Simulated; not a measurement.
# K4AgSi4, a composed functional: a self-consistent calculation at fixed positions

Program: an electronic-structure code (development build), plane waves with its own PAW datasets. The cell is a known structure type with other elements put in, at an estimated volume. It was generated, and needn't be a real material.

## Input

Lengths are in Å, energies in eV and positions fractional. Keys for the starting density, mixing and convergence are left out.

```yaml
crystal:
  lattice:
    - [0.0, 4.226451, 0.0]
    - [5.463402, -2.113226, 0.0]
    - [-2.141753, 2.113226, -9.169961]
  atoms:
    - { symbol: K, position: [0.10824, 0.83548, 0.619] }
    - { symbol: K, position: [0.89176, 0.16452, 0.381] }
    - { symbol: K, position: [0.75394, 0.34985, 0.84197] }
    - { symbol: K, position: [0.24606, 0.65015, 0.15803] }
    - { symbol: Ag, position: [0.0, 0.0, 0.0] }
    - { symbol: Si, position: [0.384, 0.3815, 0.6135] }
    - { symbol: Si, position: [0.616, 0.6185, 0.3865] }
    - { symbol: Si, position: [0.4622, 0.7747, 0.8503] }
    - { symbol: Si, position: [0.5378, 0.2253, 0.1497] }
kpoints:
  mp_grid: { grid: [3, 2, 1], shift: [0, 0, 0] }
magnetization:
  spin_polarized: false
scf:
  occupations: { method: fermi_dirac }
hamiltonian:
  pseudopotentials: { kind: paw }
  xc:
    exchange: pbe
    correlation: pbe
    exx: [{ coeff: 0.198, omega: 0.981 }, { coeff: 0.115 }]
basis:
  ecutwfc: 420
```

## Result

The hybrid ran on the mesh above. Its free energy and density were then corrected to a 5×4×2 mesh, by adding the change that a PBE run showed between the two meshes.

- Free energy: -16286.2060 eV per cell, -1809.5784 eV per atom (its zero depends on the PAW datasets)
- Valence electrons: 71
- k-points at the start of the run: 4
- Spin: not polarised

Electrons near each atom are the smooth valence density's integral over a sphere (radii in Å: K 1.40, Ag 1.40, Si 1.40). The spheres may overlap, only waves up to 11 Å⁻¹ are summed, and the values aren't ionic charges.

| Atom | Electrons |
|---|---|
| K 1 | 7.98 |
| K 2 | 7.98 |
| K 3 | 7.97 |
| K 4 | 7.97 |
| Ag 5 | 18.13 |
| Si 6 | 3.05 |
| Si 7 | 3.05 |
| Si 8 | 3.09 |
| Si 9 | 3.09 |

Long-wave Fourier components of the smooth valence density, as its integral over the cell times exp(-iG·r), in electrons:

| h k l | d, Å | Re | Im |
|---|---|---|---|
| 0 0 1 | 9.170 | 13.8 | 0.00 |
| 0 1 0 | 5.320 | 12.2 | 0.00 |
| 0 1 -1 | 5.137 | 10.6 | 0.00 |
| 0 0 2 | 4.585 | 10.6 | 0.00 |
| 0 1 1 | 4.205 | 8.77 | 0.00 |
| 0 1 -2 | 3.945 | 4.19 | 0.00 |
| 1 -1 1 | 3.909 | 18.1 | 0.00 |
| 1 0 0 | 3.909 | 18.2 | 0.00 |
| 1 0 1 | 3.776 | 5.07 | 0.00 |
| 1 -1 0 | 3.776 | 5.09 | 0.00 |
| 1 -1 2 | 3.438 | 10.2 | 0.00 |
| 1 0 -1 | 3.438 | 10.2 | 0.00 |
| 1 0 2 | 3.185 | -3.39 | 0.00 |
| 1 -1 -1 | 3.185 | -3.41 | 0.00 |

This state isn't known to be the ground state.
